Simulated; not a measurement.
# Cu2S2, HSE06: a self-consistent calculation at fixed positions

Program: an electronic-structure code (development build), plane waves with its own PAW datasets. The cell is a known structure type with other elements put in, at an estimated volume. It was generated, and needn't be a real material.

## Input

Lengths are in Å, energies in eV and positions fractional. Keys for the starting density, mixing and convergence are left out.

```yaml
crystal:
  lattice:
    - [3.76128267, 0.0, 0.0]
    - [0.0, 3.76128267, 0.0]
    - [0.0, 0.0, 5.15306501]
  atoms:
    - { symbol: Cu, position: [0.0, 0.0, 0.0], spin: 1.0 }
    - { symbol: Cu, position: [0.5, 0.5, 0.0], spin: -1.0 }
    - { symbol: S, position: [0.0, 0.5, 0.2602], spin: 0.0 }
    - { symbol: S, position: [0.5, 0.0, 0.7398], spin: 0.0 }
kpoints:
  mp_grid: { grid: [3, 3, 2], shift: [0, 0, 0] }
magnetization:
  spin_polarized: true
scf:
  occupations: { method: fermi_dirac }
hamiltonian:
  pseudopotentials: { kind: paw }
  xc: hse06
basis:
  ecutwfc: 420
```

## Result

The hybrid ran on the mesh above. Its free energy and density were then corrected to a 5×5×4 mesh, by adding the change that a PBE run showed between the two meshes.

- Free energy: -15053.2968 eV per cell, -3763.3242 eV per atom (its zero depends on the PAW datasets)
- Valence electrons: 50
- k-points at the start of the run: 6
- Spin: collinear
- Total spin moment of the cell: about 0.4 μB

Electrons near each atom are the smooth valence density's integral over a sphere (radii in Å: Cu 1.40, S 1.32). The spheres may overlap, only waves up to 11 Å⁻¹ are summed, and the values aren't ionic charges. The spin moments are the program's own, from other spheres that don't overlap.

| Atom | Electrons | Spin moment, μB |
|---|---|---|
| Cu 1 | 18.90 | 0.08 |
| Cu 2 | 18.90 | 0.08 |
| S 3 | 5.29 | 0.10 |
| S 4 | 5.29 | 0.10 |

Long-wave Fourier components of the smooth valence density, as the integral over the cell of the density times exp(-iG·r), in electrons:

| h k l | d, Å | Re | Im |
|---|---|---|---|
| 0 0 1 | 5.153 | 33.7 | 0.00 |
| 0 1 1 | 3.038 | 0.00 | 5.23 |
| 0 1 -1 | 3.038 | 0.00 | -5.23 |
| 1 0 1 | 3.038 | 0.00 | -5.23 |
| 1 0 -1 | 3.038 | 0.00 | 5.23 |
| 1 1 0 | 2.660 | 23.4 | 0.00 |
| 1 -1 0 | 2.660 | 23.4 | 0.00 |
| 0 0 2 | 2.576 | 23.3 | 0.00 |
| 1 1 1 | 2.363 | 25.8 | 0.00 |
| 1 1 -1 | 2.363 | 25.8 | 0.00 |
| 1 -1 1 | 2.363 | 25.8 | 0.00 |
| 1 -1 -1 | 2.363 | 25.8 | 0.00 |
| 0 1 2 | 2.126 | 0.00 | -0.14 |
| 0 1 -2 | 2.126 | 0.00 | 0.14 |

This state isn't known to be the ground state. The atoms' spin moments are those before the correction to the finer mesh.
